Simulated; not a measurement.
# F6MoNa, r2SCAN: a self-consistent calculation at fixed positions

Program: an electronic-structure code (development build), plane waves with its own PAW datasets. The cell matches entry 1535938 of the Crystallography Open Database, at 0.985 times its volume per atom.

## Input

Lengths are in Å, energies in eV and positions fractional. Keys for the starting density, mixing and convergence are left out.

```yaml
crystal:
  lattice:
    - [0.0, 4.076427, 4.076427]
    - [4.076427, 0.0, 4.076427]
    - [4.076427, 4.076427, 0.0]
  atoms:
    - { symbol: F, position: [0.788, 0.212, 0.212] }
    - { symbol: F, position: [0.212, 0.788, 0.212] }
    - { symbol: F, position: [0.212, 0.788, 0.788] }
    - { symbol: F, position: [0.788, 0.212, 0.788] }
    - { symbol: F, position: [0.212, 0.212, 0.788] }
    - { symbol: F, position: [0.788, 0.788, 0.212] }
    - { symbol: Mo, position: [0.0, 0.0, 0.0] }
    - { symbol: Na, position: [0.5, 0.5, 0.5] }
kpoints:
  mp_grid: { grid: [4, 4, 4], shift: [0.0, 0.0, 0.0] }
magnetization:
  spin_polarized: false
scf:
  occupations: { method: fermi_dirac }
  lower_state_search: "off"
hamiltonian:
  pseudopotentials: { kind: paw }
  xc: r2scan
basis:
  ecutwfc: 500
```

## Result

- Free energy: -11316.7473 eV per cell, -1414.5934 eV per atom (its zero depends on the PAW datasets)
- Energy extrapolated to zero smearing: -11316.6206 eV per cell
- Valence electrons: 65
- k-points at the start of the run: 8
- Spin: not polarised

Electrons near each atom are the smooth valence density's integral over a sphere (radii in Å: F 0.96, Mo 1.40, Na 1.40). The spheres may overlap, only waves up to 11 Å⁻¹ are summed, and the values aren't ionic charges.

| Atom | Electrons |
|---|---|
| F 1 | 6.90 |
| F 2 | 6.90 |
| F 3 | 6.90 |
| F 4 | 6.90 |
| F 5 | 6.90 |
| F 6 | 6.90 |
| Mo 7 | 16.38 |
| Na 8 | 8.28 |

Long-wave Fourier components of the smooth valence density, as its integral over the cell times exp(-iG·r), in electrons:

| h k l | d, Å | Re | Im |
|---|---|---|---|
| 0 0 1 | 4.707 | 11.7 | 0.00 |
| 0 1 0 | 4.707 | 11.7 | 0.00 |
| 1 0 0 | 4.707 | 11.7 | 0.00 |
| 1 1 1 | 4.707 | 11.7 | 0.00 |
| 0 1 1 | 4.076 | 30.6 | 0.00 |
| 1 0 1 | 4.076 | 30.6 | 0.00 |
| 1 1 0 | 4.076 | 30.6 | 0.00 |
| 0 1 -1 | 2.882 | 5.41 | 0.00 |
| 1 0 -1 | 2.882 | 5.41 | 0.00 |
| 1 1 2 | 2.882 | 5.41 | 0.00 |
| 1 2 1 | 2.882 | 5.41 | 0.00 |
| 1 -1 0 | 2.882 | 5.41 | 0.00 |
| 2 1 1 | 2.882 | 5.41 | 0.00 |
| 0 1 2 | 2.458 | -1.84 | 0.00 |

This state isn't known to be the ground state.
